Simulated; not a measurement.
# C4O8H4, PBE: a self-consistent calculation at fixed positions

Program: an electronic-structure code (development build), plane waves with its own PAW datasets. The cell is a slab in vacuum. It was generated, and needn't be a real material.

## Input

Lengths are in Å, energies in eV and positions fractional. Keys for the starting density, mixing and convergence are left out.

```yaml
crystal:
  lattice:
    - [5.996413, 0.0, 0.0]
    - [0.068317, 5.676007, 0.0]
    - [0.0, 0.0, 15.631851]
  atoms:
    - { symbol: C, position: [0.984774, 0.296858, 0.187323] }
    - { symbol: C, position: [0.495568, 0.90131, 0.243944] }
    - { symbol: C, position: [0.992211, 0.133361, 0.100876] }
    - { symbol: C, position: [0.519288, 0.558723, 0.038083] }
    - { symbol: O, position: [0.111475, 0.197881, 0.240312] }
    - { symbol: O, position: [0.606268, 0.983743, 0.186202] }
    - { symbol: O, position: [0.930617, 0.246671, 0.044696] }
    - { symbol: O, position: [0.408486, 0.488306, 0.097472] }
    - { symbol: O, position: [0.898928, 0.473803, 0.172273] }
    - { symbol: O, position: [0.395206, 0.703527, 0.248702] }
    - { symbol: O, position: [0.130429, 0.977397, 0.107783] }
    - { symbol: O, position: [0.61686, 0.753659, 0.039131] }
    - { symbol: H, position: [0.139757, 0.867464, 0.03211] }
    - { symbol: H, position: [0.613752, 0.856099, 0.112265] }
    - { symbol: H, position: [0.900677, 0.573074, 0.249827] }
    - { symbol: H, position: [0.387847, 0.586471, 0.178905] }
kpoints:
  mp_grid: { grid: [3, 3, 1], shift: [0.0, 0.0, 0.0] }
magnetization:
  spin_polarized: false
scf:
  occupations: { method: fermi_dirac, width: 0.0131 }
  lower_state_search: "off"
hamiltonian:
  pseudopotentials: { kind: paw }
  xc: pbe
basis:
  ecutwfc: 420
```

## Result

- Free energy: -5593.1835 eV per cell, -349.5740 eV per atom (its zero depends on the PAW datasets)
- Energy extrapolated to zero smearing: -5593.1835 eV per cell
- Valence electrons: 68
- k-points at the start of the run: 5
- Spin: not polarised

Electrons near each atom are the smooth valence density's integral over a sphere (radii in Å: C 1.06, O 0.95, H 0.66). The spheres may overlap, only waves up to 11 Å⁻¹ are summed, and the values aren't ionic charges.

| Atom | Electrons |
|---|---|
| C 1 | 6.06 |
| C 2 | 5.27 |
| C 3 | 6.26 |
| C 4 | 5.41 |
| O 5 | 5.90 |
| O 6 | 5.96 |
| O 7 | 6.10 |
| O 8 | 5.98 |
| O 9 | 6.08 |
| O 10 | 5.87 |
| O 11 | 5.98 |
| O 12 | 5.93 |
| H 13 | 0.49 |
| H 14 | 0.65 |
| H 15 | 0.49 |
| H 16 | 0.62 |

Long-wave Fourier components of the smooth valence density, as its integral over the cell times exp(-iG·r), in electrons:

| h k l | d, Å | Re | Im |
|---|---|---|---|
| 0 0 1 | 15.632 | 37.1 | -46.1 |
| 0 0 2 | 7.816 | -7.80 | -36.1 |
| 1 0 0 | 5.996 | -0.01 | -0.68 |
| 0 1 0 | 5.676 | 1.00 | -0.85 |
| 1 0 1 | 5.598 | -2.24 | 2.64 |
| 1 0 -1 | 5.598 | 4.24 | 3.88 |
| 0 1 1 | 5.335 | -2.47 | -3.36 |
| 0 1 -1 | 5.335 | 0.00 | 1.24 |
| 0 0 3 | 5.211 | -10.0 | -5.36 |
| 1 0 2 | 4.757 | 1.05 | 2.16 |
| 1 0 -2 | 4.757 | -1.56 | 9.55 |
| 0 1 2 | 4.593 | -6.93 | 0.56 |
| 0 1 -2 | 4.593 | -0.42 | 1.02 |
| 1 1 0 | 4.147 | 2.90 | -25.0 |

This state isn't known to be the ground state.
